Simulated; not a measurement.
# Br4Cd8N4, PBE: a self-consistent calculation at fixed positions

Program: an electronic-structure code (development build), plane waves with its own PAW datasets. The cell is a known structure type with other elements put in, at an estimated volume. It was generated, and needn't be a real material.

## Input

Lengths are in Å, energies in eV and positions fractional. Keys for the starting density, mixing and convergence are left out.

```yaml
crystal:
  lattice:
    - [6.820597, 0.0, 0.0]
    - [0.0, 8.38598, 0.0]
    - [0.0, 0.0, 6.680283]
  atoms:
    - { symbol: Br, position: [0.41911, 0.37961, 0.37573] }
    - { symbol: Br, position: [0.58089, 0.62039, 0.87573] }
    - { symbol: Br, position: [0.08089, 0.87961, 0.87573] }
    - { symbol: Br, position: [0.91911, 0.12039, 0.37573] }
    - { symbol: Cd, position: [0.63142, 0.68223, 0.344] }
    - { symbol: Cd, position: [0.36858, 0.31777, 0.844] }
    - { symbol: Cd, position: [0.86858, 0.18223, 0.844] }
    - { symbol: Cd, position: [0.13142, 0.81777, 0.344] }
    - { symbol: Cd, position: [0.482, 0.96882, 0.6555] }
    - { symbol: Cd, position: [0.518, 0.03118, 0.1555] }
    - { symbol: Cd, position: [0.018, 0.46882, 0.1555] }
    - { symbol: Cd, position: [0.982, 0.53118, 0.6555] }
    - { symbol: "N", position: [0.432, 0.8735, 0.3745] }
    - { symbol: "N", position: [0.568, 0.1265, 0.8745] }
    - { symbol: "N", position: [0.068, 0.3735, 0.8745] }
    - { symbol: "N", position: [0.932, 0.6265, 0.3745] }
kpoints:
  mp_grid: { grid: [3, 2, 3], shift: [0.5, 0.5, 0.0] }
magnetization:
  spin_polarized: false
scf:
  occupations: { method: fermi_dirac }
  lower_state_search: "off"
hamiltonian:
  pseudopotentials: { kind: paw }
  xc: pbe
basis:
  ecutwfc: 420
```

## Result

- Free energy: -78705.9268 eV per cell, -4919.1204 eV per atom (its zero depends on the PAW datasets)
- Energy extrapolated to zero smearing: -78705.9268 eV per cell
- Valence electrons: 208
- k-points at the start of the run: 4
- Spin: not polarised

Electrons near each atom are the smooth valence density's integral over a sphere (radii in Å: Br 1.40, Cd 1.40, N 1.02). The spheres may overlap, only waves up to 11 Å⁻¹ are summed, and the values aren't ionic charges.

| Atom | Electrons |
|---|---|
| Br 1 | 6.03 |
| Br 2 | 6.03 |
| Br 3 | 6.03 |
| Br 4 | 6.03 |
| Cd 5 | 18.82 |
| Cd 6 | 18.82 |
| Cd 7 | 18.82 |
| Cd 8 | 18.82 |
| Cd 9 | 18.90 |
| Cd 10 | 18.90 |
| Cd 11 | 18.90 |
| Cd 12 | 18.90 |
| N 13 | 4.86 |
| N 14 | 4.86 |
| N 15 | 4.86 |
| N 16 | 4.86 |

Long-wave Fourier components of the smooth valence density, as its integral over the cell times exp(-iG·r), in electrons:

| h k l | d, Å | Re | Im |
|---|---|---|---|
| 1 1 0 | 5.291 | -45.9 | 0.00 |
| 1 -1 0 | 5.291 | -45.9 | 0.00 |
| 0 1 1 | 5.225 | 39.8 | -41.1 |
| 0 1 -1 | 5.225 | -39.8 | -41.1 |
| 0 2 0 | 4.193 | 17.7 | 0.00 |
| 1 1 1 | 4.148 | -9.23 | 13.6 |
| 1 1 -1 | 4.148 | 9.23 | 13.6 |
| 1 -1 1 | 4.148 | -9.23 | 13.6 |
| 1 -1 -1 | 4.148 | 9.23 | 13.6 |
| 1 2 0 | 3.572 | 49.3 | 0.00 |
| 1 -2 0 | 3.572 | -49.3 | 0.00 |
| 2 0 0 | 3.410 | 69.4 | 0.00 |
| 0 0 2 | 3.340 | -43.2 | 28.9 |
| 2 1 0 | 3.159 | 47.4 | 0.00 |

This state isn't known to be the ground state.
